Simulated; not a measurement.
# Os2CoTeO6, a composed functional: a self-consistent calculation at fixed positions

Program: an electronic-structure code (development build), plane waves with its own PAW datasets. The cell is a known structure type with other elements put in, at an estimated volume. It was generated, and needn't be a real material.

## Input

Lengths are in Å, energies in eV and positions fractional. Keys for the starting density, mixing and convergence are left out.

```yaml
crystal:
  lattice:
    - [-2.624393, 2.624393, 3.710337]
    - [2.624393, -2.624393, 3.710337]
    - [2.624393, 2.624393, -3.710337]
  atoms:
    - { symbol: Os, position: [0.25, 0.75, 0.5] }
    - { symbol: Os, position: [0.75, 0.25, 0.5] }
    - { symbol: Co, position: [0.0, 0.0, 0.0] }
    - { symbol: Te, position: [0.5, 0.5, 0.0] }
    - { symbol: O, position: [0.26145, 0.26145, 0.5229] }
    - { symbol: O, position: [0.26145, 0.73855, 0.0] }
    - { symbol: O, position: [0.73855, 0.73855, 0.4771] }
    - { symbol: O, position: [0.73855, 0.26145, 0.0] }
    - { symbol: O, position: [0.2596, 0.2596, 0.0] }
    - { symbol: O, position: [0.7404, 0.7404, 0.0] }
kpoints:
  mp_grid: { grid: [4, 4, 5], shift: [0.0, 0.0, 0.5] }
magnetization:
  spin_polarized: false
scf:
  occupations: { method: methfessel_paxton, width: 0.0362 }
  lower_state_search: "off"
hamiltonian:
  pseudopotentials: { kind: paw }
  xc: { exchange: pbe, correlation: lda }
basis:
  ecutwfc: 420
```

## Result

- Free energy: -38566.2451 eV per cell, -3856.6245 eV per atom (its zero depends on the PAW datasets)
- Energy extrapolated to zero smearing: -38566.2447 eV per cell
- Valence electrons: 101
- k-points at the start of the run: 27
- Spin: not polarised

Electrons near each atom are the smooth valence density's integral over a sphere (radii in Å: Os 1.40, Co 1.39, Te 1.40, O 0.95). The spheres may overlap, only waves up to 11 Å⁻¹ are summed, and the values aren't ionic charges.

| Atom | Electrons |
|---|---|
| Os 1 | 14.31 |
| Os 2 | 14.31 |
| Co 3 | 17.52 |
| Te 4 | 17.35 |
| O 5 | 5.90 |
| O 6 | 5.89 |
| O 7 | 5.90 |
| O 8 | 5.89 |
| O 9 | 5.88 |
| O 10 | 5.88 |

Long-wave Fourier components of the smooth valence density, as its integral over the cell times exp(-iG·r), in electrons:

| h k l | d, Å | Re | Im |
|---|---|---|---|
| 0 1 0 | 4.285 | 0.57 | 0.00 |
| 0 1 -1 | 4.285 | 0.57 | 0.00 |
| 1 0 0 | 4.285 | 0.57 | 0.00 |
| 1 0 -1 | 4.285 | 0.57 | 0.00 |
| 0 0 1 | 3.712 | 12.7 | 0.00 |
| 1 -1 0 | 3.712 | 12.7 | 0.00 |
| 1 1 -1 | 3.710 | 12.7 | 0.00 |
| 1 -1 1 | 2.624 | 27.5 | 0.00 |
| 1 -1 -1 | 2.624 | 27.5 | 0.00 |
| 0 2 -1 | 2.624 | 27.5 | 0.00 |
| 1 1 0 | 2.624 | 27.5 | 0.00 |
| 1 1 -2 | 2.624 | 27.5 | 0.00 |
| 2 0 -1 | 2.624 | 27.5 | 0.00 |
| 0 1 1 | 2.238 | 4.18 | 0.00 |

This state isn't known to be the ground state.
